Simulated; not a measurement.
# H4Mg2, r2SCAN: a self-consistent calculation at fixed positions

Program: an electronic-structure code (development build), plane waves with its own PAW datasets. The cell is a crystal's, with a point defect. It was generated, and needn't be a real material.

## Input

Lengths are in Å, energies in eV and positions fractional. Keys for the starting density, mixing and convergence are left out.

```yaml
crystal:
  lattice:
    - [4.526701, 0.019029, 0.003105]
    - [0.019029, 4.536926, -0.012897]
    - [0.002077, -0.008624, 3.021095]
  atoms:
    - { symbol: H, position: [0.268129, 0.264428, 0.941167] }
    - { symbol: H, position: [0.188448, 0.784503, 0.484625] }
    - { symbol: H, position: [0.675295, 0.70729, 0.987561] }
    - { symbol: Mg, position: [0.82475, 0.19344, 0.444653] }
    - { symbol: H, position: [0.016406, 0.017845, 0.977738] }
    - { symbol: Mg, position: [0.547445, 0.481983, 0.517005] }
kpoints:
  mp_grid: { grid: [4, 4, 6], shift: [0.0, 0.5, 0.0] }
magnetization:
  spin_polarized: false
scf:
  occupations: { method: gaussian, width: 0.088 }
  lower_state_search: "off"
hamiltonian:
  pseudopotentials: { kind: paw }
  xc: r2scan
basis:
  ecutwfc: 500
```

## Result

- Free energy: -3909.6009 eV per cell, -651.6001 eV per atom (its zero depends on the PAW datasets)
- Energy extrapolated to zero smearing: -3909.6006 eV per cell
- Valence electrons: 24
- k-points at the start of the run: 48
- Spin: not polarised

Electrons near each atom are the smooth valence density's integral over a sphere (radii in Å: H 0.66, Mg 1.40). The spheres may overlap, only waves up to 11 Å⁻¹ are summed, and the values aren't ionic charges.

| Atom | Electrons |
|---|---|
| H 1 | 0.57 |
| H 2 | 0.56 |
| H 3 | 0.64 |
| Mg 4 | 9.31 |
| H 5 | 0.61 |
| Mg 6 | 9.46 |

Long-wave Fourier components of the smooth valence density, as its integral over the cell times exp(-iG·r), in electrons:

| h k l | d, Å | Re | Im |
|---|---|---|---|
| 0 1 0 | 4.537 | -4.59 | -7.81 |
| 1 0 0 | 4.527 | -3.49 | 8.69 |
| 1 1 0 | 3.218 | 14.6 | -2.49 |
| 1 -1 0 | 3.191 | 3.31 | 2.05 |
| 0 0 1 | 3.021 | -12.0 | -1.25 |
| 0 1 -1 | 2.521 | 6.24 | 7.21 |
| 1 0 1 | 2.514 | 5.31 | -8.37 |
| 1 0 -1 | 2.511 | 1.54 | -5.00 |
| 0 1 1 | 2.508 | 2.79 | 4.34 |
| 0 2 0 | 2.268 | 0.35 | -2.88 |
| 2 0 0 | 2.263 | 0.82 | 0.82 |
| 1 1 -1 | 2.206 | -12.3 | 2.92 |
| 1 -1 1 | 2.199 | 1.95 | 0.97 |
| 1 1 1 | 2.199 | -12.6 | -0.32 |

This state isn't known to be the ground state.
